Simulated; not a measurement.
# Bi2Cd2I2Se4, revPBE: a self-consistent calculation at fixed positions

Program: an electronic-structure code (development build), plane waves with its own PAW datasets. The cell matches entry 4001496 of the Crystallography Open Database, at 1.020 times its volume per atom.

## Input

Lengths are in Å, energies in eV and positions fractional. Keys for the starting density, mixing and convergence are left out.

```yaml
crystal:
  lattice:
    - [0.0, 4.2203, 0.0]
    - [6.875606, -2.11015, 0.0]
    - [0.157607, 0.0, -10.260605]
  atoms:
    - { symbol: Bi, position: [0.28679, 0.57358, 0.31286] }
    - { symbol: Bi, position: [0.71321, 0.42642, 0.68714] }
    - { symbol: Cd, position: [0.0, 0.0, 0.5] }
    - { symbol: Cd, position: [0.0, 0.0, 0.0] }
    - { symbol: I, position: [0.36088, 0.72176, 0.9234] }
    - { symbol: I, position: [0.63912, 0.27824, 0.0766] }
    - { symbol: Se, position: [0.92128, 0.84256, 0.25835] }
    - { symbol: Se, position: [0.07872, 0.15744, 0.74165] }
    - { symbol: Se, position: [0.35803, 0.71606, 0.55798] }
    - { symbol: Se, position: [0.64197, 0.28394, 0.44202] }
kpoints:
  mp_grid: { grid: [5, 3, 2], shift: [0.0, 0.5, 0.5] }
magnetization:
  spin_polarized: false
scf:
  occupations: { method: fermi_dirac, width: 0.0141 }
  lower_state_search: "off"
hamiltonian:
  pseudopotentials: { kind: paw }
  xc: revpbe
basis:
  ecutwfc: 420
```

## Result

- Free energy: -78272.8282 eV per cell, -7827.2828 eV per atom (its zero depends on the PAW datasets)
- Energy extrapolated to zero smearing: -78272.8282 eV per cell
- Valence electrons: 168
- k-points at the start of the run: 15
- Spin: not polarised

Electrons near each atom are the smooth valence density's integral over a sphere (radii in Å: Bi 1.40, Cd 1.40, I 1.40, Se 1.40). The spheres may overlap, only waves up to 11 Å⁻¹ are summed, and the values aren't ionic charges.

| Atom | Electrons |
|---|---|
| Bi 1 | 12.65 |
| Bi 2 | 12.65 |
| Cd 3 | 18.62 |
| Cd 4 | 18.59 |
| I 5 | 15.10 |
| I 6 | 15.10 |
| Se 7 | 15.00 |
| Se 8 | 15.00 |
| Se 9 | 14.99 |
| Se 10 | 14.99 |

Long-wave Fourier components of the smooth valence density, as its integral over the cell times exp(-iG·r), in electrons:

| h k l | d, Å | Re | Im |
|---|---|---|---|
| 0 0 1 | 10.261 | -12.5 | 0.00 |
| 0 1 0 | 6.875 | 18.0 | 0.00 |
| 0 1 1 | 5.752 | 19.2 | 0.00 |
| 0 1 -1 | 5.671 | -1.98 | 0.00 |
| 0 0 2 | 5.130 | 27.1 | 0.00 |
| 0 1 2 | 4.142 | 11.5 | 0.00 |
| 0 1 -2 | 4.082 | 36.1 | 0.00 |
| 1 0 0 | 4.035 | 17.2 | 0.00 |
| 1 -1 0 | 4.035 | 17.2 | 0.00 |
| 1 0 1 | 3.760 | 11.2 | 0.00 |
| 1 -1 -1 | 3.760 | 11.2 | 0.00 |
| 1 0 -1 | 3.749 | -8.51 | 0.00 |
| 1 -1 1 | 3.749 | -8.51 | 0.00 |
| 0 2 0 | 3.437 | -12.2 | 0.00 |

This state isn't known to be the ground state.
